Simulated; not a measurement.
# Be2Pd2, BLYP: a self-consistent calculation at fixed positions

Program: an electronic-structure code (development build), plane waves with its own PAW datasets. The cell is a known structure type with other elements put in, at an estimated volume. It was generated, and needn't be a real material.

## Input

Lengths are in Å, energies in eV and positions fractional. Keys for the starting density, mixing and convergence are left out.

```yaml
crystal:
  lattice:
    - [1.5008125, 2.59948022, 0.0]
    - [-1.5008125, 2.59948022, 0.0]
    - [0.0, 0.0, 4.87173343]
  atoms:
    - { symbol: Be, position: [0.33333, 0.33334, 0.0] }
    - { symbol: Be, position: [0.66666, 0.66667, 0.5] }
    - { symbol: Pd, position: [0.33333, 0.33334, 0.3779] }
    - { symbol: Pd, position: [0.66666, 0.66667, 0.8779] }
kpoints:
  mp_grid: { grid: [7, 7, 4], shift: [0.0, 0.0, 0.0] }
magnetization:
  spin_polarized: false
scf:
  occupations: { method: fermi_dirac, width: 0.0146 }
  lower_state_search: "off"
hamiltonian:
  pseudopotentials: { kind: paw }
  xc: blyp
basis:
  ecutwfc: 420
```

## Result

- Free energy: -14154.0522 eV per cell, -3538.5130 eV per atom (its zero depends on the PAW datasets)
- Energy extrapolated to zero smearing: -14154.0515 eV per cell
- Valence electrons: 40
- k-points at the start of the run: 24
- Spin: not polarised

Electrons near each atom are the smooth valence density's integral over a sphere (radii in Å: Be 1.31, Pd 1.40). The spheres may overlap, only waves up to 11 Å⁻¹ are summed, and the values aren't ionic charges.

| Atom | Electrons |
|---|---|
| Be 1 | 6.01 |
| Be 2 | 6.01 |
| Pd 3 | 18.29 |
| Pd 4 | 18.29 |

Long-wave Fourier components of the smooth valence density, as its integral over the cell times exp(-iG·r), in electrons:

| h k l | d, Å | Re | Im |
|---|---|---|---|
| 0 1 0 | 2.599 | -10.8 | 0.00 |
| 1 0 0 | 2.599 | -10.8 | 0.00 |
| 1 1 0 | 2.599 | -10.8 | 0.00 |
| 0 0 2 | 2.436 | 1.50 | 19.2 |
| 0 1 1 | 2.293 | -10.8 | 10.6 |
| 0 1 -1 | 2.293 | 10.8 | 10.6 |
| 1 0 1 | 2.293 | -10.8 | 10.6 |
| 1 0 -1 | 2.293 | 10.8 | 10.6 |
| 1 1 1 | 2.293 | 10.8 | -10.6 |
| 1 1 -1 | 2.293 | -10.8 | -10.6 |
| 0 1 2 | 1.777 | -0.23 | -6.11 |
| 0 1 -2 | 1.777 | -0.23 | 6.11 |
| 1 0 2 | 1.777 | -0.23 | -6.11 |
| 1 0 -2 | 1.777 | -0.23 | 6.11 |

This state isn't known to be the ground state.
